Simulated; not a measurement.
# YO6Ba2Nb, PBE: a self-consistent calculation at fixed positions

Program: an electronic-structure code (development build), plane waves with its own PAW datasets. The cell is strained, with displaced atoms. It was generated, and needn't be a real material.

## Input

Lengths are in Å, energies in eV and positions fractional. Keys for the starting density, mixing and convergence are left out.

```yaml
crystal:
  lattice:
    - [0.005673, 4.296043, 4.29682]
    - [4.299309, 0.000414, 4.30208]
    - [4.299347, 4.301341, 0.000375]
  atoms:
    - { symbol: "Y", position: [0.996421, 0.017913, 0.007726] }
    - { symbol: O, position: [0.726108, 0.272421, 0.292934] }
    - { symbol: O, position: [0.267648, 0.74471, 0.23131] }
    - { symbol: O, position: [0.261407, 0.720343, 0.741809] }
    - { symbol: O, position: [0.747108, 0.249694, 0.713846] }
    - { symbol: O, position: [0.269982, 0.244739, 0.755007] }
    - { symbol: O, position: [0.723832, 0.754036, 0.241384] }
    - { symbol: Ba, position: [0.230933, 0.278061, 0.241907] }
    - { symbol: Ba, position: [0.752641, 0.736814, 0.756647] }
    - { symbol: Nb, position: [0.465602, 0.512756, 0.506727] }
kpoints:
  mp_grid: { grid: [4, 4, 4], shift: [0.0, 0.0, 0.0] }
magnetization:
  spin_polarized: false
scf:
  occupations: { method: fermi_dirac }
  lower_state_search: "off"
hamiltonian:
  pseudopotentials: { kind: paw }
  xc: pbe
basis:
  ecutwfc: 420
```

## Result

- Free energy: -23719.8623 eV per cell, -2371.9862 eV per atom (its zero depends on the PAW datasets)
- Energy extrapolated to zero smearing: -23719.8623 eV per cell
- Valence electrons: 80
- k-points at the start of the run: 36
- Spin: not polarised

Electrons near each atom are the smooth valence density's integral over a sphere (radii in Å: Y 1.40, O 0.95, Ba 1.40, Nb 1.40). The spheres may overlap, only waves up to 11 Å⁻¹ are summed, and the values aren't ionic charges.

| Atom | Electrons |
|---|---|
| Y 1 | 9.11 |
| O 2 | 5.70 |
| O 3 | 5.71 |
| O 4 | 5.71 |
| O 5 | 5.64 |
| O 6 | 5.72 |
| O 7 | 5.63 |
| Ba 8 | 7.34 |
| Ba 9 | 7.33 |
| Nb 10 | 11.87 |

Long-wave Fourier components of the smooth valence density, as the integral over the cell of the density times exp(-iG·r), in electrons:

| h k l | d, Å | Re | Im |
|---|---|---|---|
| 1 1 1 | 4.965 | -6.85 | -2.01 |
| 0 0 1 | 4.965 | -3.03 | 0.08 |
| 0 1 0 | 4.965 | -5.06 | -0.11 |
| 1 0 0 | 4.957 | -4.21 | -1.75 |
| 1 1 0 | 4.299 | 15.6 | 0.61 |
| 1 0 1 | 4.298 | 15.5 | -1.05 |
| 0 1 1 | 4.296 | 16.0 | 1.30 |
| 0 1 -1 | 3.042 | 9.81 | 1.75 |
| 1 2 1 | 3.041 | 10.2 | -0.19 |
| 1 1 2 | 3.041 | 10.9 | -1.65 |
| 2 1 1 | 3.038 | 10.0 | 0.43 |
| 1 0 -1 | 3.037 | 9.89 | -0.97 |
| 1 -1 0 | 3.037 | 9.62 | 3.95 |
| 1 2 0 | 2.594 | -1.07 | -1.37 |

This state isn't known to be the ground state.
